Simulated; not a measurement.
# In5LaRh, PBE +U: a self-consistent calculation at fixed positions

Program: an electronic-structure code (development build), plane waves with its own PAW datasets. The cell is a known structure type with other elements put in, then strained and with its atoms displaced. It was generated, and needn't be a real material.

## Input

Lengths are in Å, energies in eV and positions fractional. Keys for the starting density, mixing and convergence are left out.

```yaml
crystal:
  lattice:
    - [4.516199, -0.063632, -0.067694]
    - [-0.063632, 4.399696, 0.036516]
    - [-0.109631, 0.059138, 7.596932]
  atoms:
    - { symbol: In, position: [0.463304, 0.493403, 0.994937] }
    - { symbol: La, position: [0.96336, 0.985478, 0.008935] }
    - { symbol: Rh, position: [0.988296, 0.065725, 0.523974] }
    - { symbol: In, position: [0.572039, 0.995669, 0.312153] }
    - { symbol: In, position: [0.941355, 0.479869, 0.328316] }
    - { symbol: In, position: [0.495583, 0.015469, 0.719163] }
    - { symbol: In, position: [0.970079, 0.456744, 0.717055] }
kpoints:
  mp_grid: { grid: [4, 4, 3], shift: [0.5, 0.0, 0.0] }
magnetization:
  spin_polarized: false
scf:
  occupations: { method: gaussian, width: 0.2062 }
  lower_state_search: "off"
hamiltonian:
  pseudopotentials: { kind: paw }
  xc: pbe
  hubbard:
    projectors: all-electron-ortho-atomic
    sites: [{ species: In, l: d, u_eff: 9.6 }]
basis:
  ecutwfc: 420
```

## Result

- Free energy: -40641.0932 eV per cell, -5805.8705 eV per atom (its zero depends on the PAW datasets)
- Energy extrapolated to zero smearing: -40641.0599 eV per cell
- Valence electrons: 93
- k-points at the start of the run: 24
- Spin: not polarised

Electrons near each atom are the smooth valence density's integral over a sphere (radii in Å: In 1.40, La 1.40, Rh 1.40). The spheres may overlap, only waves up to 11 Å⁻¹ are summed, and the values aren't ionic charges.

| Atom | Electrons |
|---|---|
| In 1 | 11.62 |
| La 2 | 8.46 |
| Rh 3 | 16.76 |
| In 4 | 11.71 |
| In 5 | 11.79 |
| In 6 | 11.66 |
| In 7 | 11.86 |

Eigenvalues of the Hubbard occupation matrices (for one spin):

- In 1 4d: 1.00 1.00 1.00 1.00 1.00
- In 4 4d: 1.00 1.00 1.00 1.00 1.00
- In 5 4d: 1.00 1.00 1.00 1.00 1.00
- In 6 4d: 1.00 1.00 1.00 1.00 1.00
- In 7 4d: 1.00 1.00 1.00 1.00 1.00

Long-wave Fourier components of the smooth valence density, as its integral over the cell times exp(-iG·r), in electrons:

| h k l | d, Å | Re | Im |
|---|---|---|---|
| 0 0 1 | 7.594 | -9.31 | 4.04 |
| 1 0 0 | 4.513 | 10.9 | 9.79 |
| 0 1 0 | 4.398 | 9.71 | -9.87 |
| 1 0 -1 | 3.930 | -22.2 | -6.34 |
| 0 1 1 | 3.832 | -10.8 | 7.41 |
| 1 0 1 | 3.831 | -11.8 | -3.79 |
| 0 0 2 | 3.797 | -1.19 | 2.99 |
| 0 1 -1 | 3.780 | -17.3 | 5.32 |
| 1 -1 0 | 3.195 | -8.53 | 8.92 |
| 1 1 0 | 3.106 | -6.84 | -3.65 |
| 1 -1 -1 | 2.979 | 9.70 | -2.85 |
| 1 0 -2 | 2.948 | 11.2 | -1.91 |
| 1 -1 1 | 2.912 | 11.6 | -4.04 |
| 0 1 2 | 2.896 | 2.35 | -5.74 |

This state isn't known to be the ground state.
